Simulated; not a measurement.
# Ga2F2I2, a composed functional: a self-consistent calculation at fixed positions

Program: an electronic-structure code (development build), plane waves with its own PAW datasets. The cell is a known structure type with other elements put in, then strained and with its atoms displaced. It was generated, and needn't be a real material.

## Input

Lengths are in Å, energies in eV and positions fractional. Keys for the starting density, mixing and convergence are left out.

```yaml
crystal:
  lattice:
    - [3.996067, -0.007669, -0.024845]
    - [-0.007669, 3.996662, -0.024807]
    - [-0.056359, -0.056274, 8.677513]
  atoms:
    - { symbol: Ga, position: [0.041895, 0.524827, 0.137971] }
    - { symbol: Ga, position: [0.533679, 0.009368, 0.862387] }
    - { symbol: F, position: [0.013405, 0.997797, 0.973725] }
    - { symbol: F, position: [0.46702, 0.504652, 0.023549] }
    - { symbol: I, position: [0.958003, 0.525394, 0.656709] }
    - { symbol: I, position: [0.528677, 0.913332, 0.337757] }
kpoints:
  mp_grid: { grid: [5, 5, 2], shift: [0.0, 0.0, 0.5] }
magnetization:
  spin_polarized: false
scf:
  occupations: { method: cold, width: 0.0769 }
  lower_state_search: "off"
hamiltonian:
  pseudopotentials: { kind: paw }
  xc: { exchange: { pbe: 0.9, slater: 0.1 }, correlation: lyp }
basis:
  ecutwfc: 420
```

## Result

- Free energy: -24132.5403 eV per cell, -4022.0901 eV per atom (its zero depends on the PAW datasets)
- Energy extrapolated to zero smearing: -24132.5384 eV per cell
- Valence electrons: 74
- k-points at the start of the run: 25
- Spin: not polarised

Electrons near each atom are the smooth valence density's integral over a sphere (radii in Å: Ga 1.40, F 0.96, I 1.40). The spheres may overlap, only waves up to 11 Å⁻¹ are summed, and the values aren't ionic charges.

| Atom | Electrons |
|---|---|
| Ga 1 | 11.68 |
| Ga 2 | 11.57 |
| F 3 | 6.66 |
| F 4 | 6.68 |
| I 5 | 15.02 |
| I 6 | 15.03 |

Long-wave Fourier components of the smooth valence density, as its integral over the cell times exp(-iG·r), in electrons:

| h k l | d, Å | Re | Im |
|---|---|---|---|
| 0 0 1 | 8.677 | 12.2 | -0.18 |
| 0 0 2 | 4.338 | -2.56 | -0.18 |
| 0 1 0 | 3.996 | -1.53 | 9.62 |
| 1 0 0 | 3.996 | -0.25 | 3.18 |
| 0 1 -1 | 3.647 | -4.00 | -1.97 |
| 1 0 -1 | 3.647 | 4.13 | -11.3 |
| 0 1 1 | 3.612 | 6.44 | -4.64 |
| 1 0 1 | 3.612 | -4.56 | 1.60 |
| 0 1 -2 | 2.958 | 1.20 | -40.4 |
| 1 0 -2 | 2.958 | 4.16 | 28.2 |
| 0 1 2 | 2.921 | -1.29 | 34.3 |
| 1 0 2 | 2.921 | -2.74 | -34.4 |
| 0 0 3 | 2.892 | 13.7 | 1.33 |
| 1 -1 0 | 2.831 | -22.8 | 5.38 |

This state isn't known to be the ground state.
